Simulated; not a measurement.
# Sr2Ag2Ti2, a composed functional: a self-consistent calculation at fixed positions

Program: an electronic-structure code (development build), plane waves with its own PAW datasets. The cell is a known structure type with other elements put in, at an estimated volume. It was generated, and needn't be a real material.

## Input

Lengths are in Å, energies in eV and positions fractional. Keys for the starting density, mixing and convergence are left out.

```yaml
crystal:
  lattice:
    - [4.456382, 0.0, 0.0]
    - [-2.228191, 3.859341, 0.0]
    - [0.0, 0.0, 8.158062]
  atoms:
    - { symbol: Sr, position: [0.0, 0.0, 0.0] }
    - { symbol: Sr, position: [0.0, 0.0, 0.5] }
    - { symbol: Ag, position: [0.3333, 0.6667, 0.75] }
    - { symbol: Ag, position: [0.6666, 0.3333, 0.25] }
    - { symbol: Ti, position: [0.3333, 0.6667, 0.25] }
    - { symbol: Ti, position: [0.6666, 0.3333, 0.75] }
kpoints:
  mp_grid: { grid: [5, 5, 3], shift: [0.0, 0.0, 0.5] }
magnetization:
  spin_polarized: false
scf:
  occupations: { method: fermi_dirac }
  lower_state_search: "off"
hamiltonian:
  pseudopotentials: { kind: paw }
  xc: { exchange: r2scan, correlation: pbesol }
basis:
  ecutwfc: 500
```

## Result

- Free energy: -27360.4647 eV per cell, -4560.0774 eV per atom (its zero depends on the PAW datasets)
- Energy extrapolated to zero smearing: -27360.3650 eV per cell
- Valence electrons: 82
- k-points at the start of the run: 18
- Spin: not polarised

Electrons near each atom are the smooth valence density's integral over a sphere (radii in Å: Sr 1.40, Ag 1.40, Ti 1.40). The spheres may overlap, only waves up to 11 Å⁻¹ are summed, and the values aren't ionic charges.

| Atom | Electrons |
|---|---|
| Sr 1 | 8.14 |
| Sr 2 | 8.14 |
| Ag 3 | 18.36 |
| Ag 4 | 18.36 |
| Ti 5 | 10.82 |
| Ti 6 | 10.82 |

Long-wave Fourier components of the smooth valence density, as its integral over the cell times exp(-iG·r), in electrons:

| h k l | d, Å | Re | Im |
|---|---|---|---|
| 0 0 2 | 4.079 | -35.5 | 0.00 |
| 0 1 0 | 3.859 | -11.3 | 0.00 |
| 1 0 0 | 3.859 | -11.3 | -0.01 |
| 1 -1 0 | 3.859 | -11.3 | -0.01 |
| 0 1 1 | 3.489 | -10.2 | 0.00 |
| 0 1 -1 | 3.489 | 10.2 | 0.00 |
| 1 0 1 | 3.489 | 10.2 | 0.00 |
| 1 0 -1 | 3.489 | -10.2 | 0.00 |
| 1 -1 1 | 3.489 | -10.2 | 0.00 |
| 1 -1 -1 | 3.489 | 10.2 | 0.00 |
| 0 1 2 | 2.803 | 27.2 | 0.00 |
| 0 1 -2 | 2.803 | 27.2 | 0.00 |
| 1 0 2 | 2.803 | 27.2 | 0.01 |
| 1 0 -2 | 2.803 | 27.2 | 0.01 |

This state isn't known to be the ground state.
